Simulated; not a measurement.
# Pb2Sb2O4Cl2, r2SCAN0: a self-consistent calculation at fixed positions

Program: an electronic-structure code (development build), plane waves with its own PAW datasets. The cell matches entry 9010005 of the Crystallography Open Database, at 0.984 times its volume per atom.

## Input

Lengths are in Å, energies in eV and positions fractional. Keys for the starting density, mixing and convergence are left out.

```yaml
crystal:
  lattice:
    - [5.57274, 0.0, 0.0]
    - [2.78637, -6.089435, 0.0]
    - [0.0, 0.0, -5.418578]
  atoms:
    - { symbol: Pb, position: [0.3812, 0.2376, 0.75] }
    - { symbol: Pb, position: [0.6188, 0.7624, 0.25] }
    - { symbol: Sb, position: [0.0795, 0.841, 0.75] }
    - { symbol: Sb, position: [0.9205, 0.159, 0.25] }
    - { symbol: O, position: [0.2183, 0.0, 0.0] }
    - { symbol: O, position: [0.7817, 0.0, 0.5] }
    - { symbol: O, position: [0.7817, 0.0, 0.0] }
    - { symbol: O, position: [0.2183, 0.0, 0.5] }
    - { symbol: Cl, position: [0.7458, 0.5084, 0.75] }
    - { symbol: Cl, position: [0.2542, 0.4916, 0.25] }
kpoints:
  mp_grid: { grid: [3, 2, 2], shift: [0, 0, 0] }
magnetization:
  spin_polarized: false
scf:
  occupations: { method: fermi_dirac }
hamiltonian:
  pseudopotentials: { kind: paw }
  xc: r2scan0
basis:
  ecutwfc: 500
```

## Result

The hybrid ran on the mesh above. Its free energy and density were then corrected to a 4×3×4 mesh, by adding the change that an r2SCAN run showed between the two meshes.

- Free energy: -41277.5222 eV per cell, -4127.7522 eV per atom (its zero depends on the PAW datasets)
- Valence electrons: 96
- k-points at the start of the run: 8
- Spin: not polarised

Electrons near each atom are the smooth valence density's integral over a sphere (radii in Å: Pb 1.40, Sb 1.40, O 0.95, Cl 1.28). The spheres may overlap, only waves up to 11 Å⁻¹ are summed, and the values aren't ionic charges.

| Atom | Electrons |
|---|---|
| Pb 1 | 11.76 |
| Pb 2 | 11.76 |
| Sb 3 | 13.29 |
| Sb 4 | 13.29 |
| O 5 | 5.79 |
| O 6 | 5.79 |
| O 7 | 5.79 |
| O 8 | 5.79 |
| Cl 9 | 6.23 |
| Cl 10 | 6.23 |

Long-wave Fourier components of the smooth valence density, as its integral over the cell times exp(-iG·r), in electrons:

| h k l | d, Å | Re | Im |
|---|---|---|---|
| 0 1 0 | 6.089 | 26.0 | 0.00 |
| 1 0 0 | 5.067 | 9.16 | 0.00 |
| 1 1 0 | 5.067 | 9.16 | 0.00 |
| 0 1 1 | 4.048 | 0.34 | 0.00 |
| 0 1 -1 | 4.048 | -0.34 | 0.00 |
| 1 0 1 | 3.701 | 13.0 | 0.00 |
| 1 0 -1 | 3.701 | -13.0 | 0.00 |
| 1 1 1 | 3.701 | -13.0 | 0.00 |
| 1 1 -1 | 3.701 | 13.0 | 0.00 |
| 1 2 0 | 3.281 | 15.5 | 0.00 |
| 1 -1 0 | 3.281 | 15.5 | 0.00 |
| 0 2 0 | 3.045 | 3.02 | 0.00 |
| 1 2 1 | 2.807 | -33.8 | 0.00 |
| 1 2 -1 | 2.807 | 33.8 | 0.00 |

This state isn't known to be the ground state.
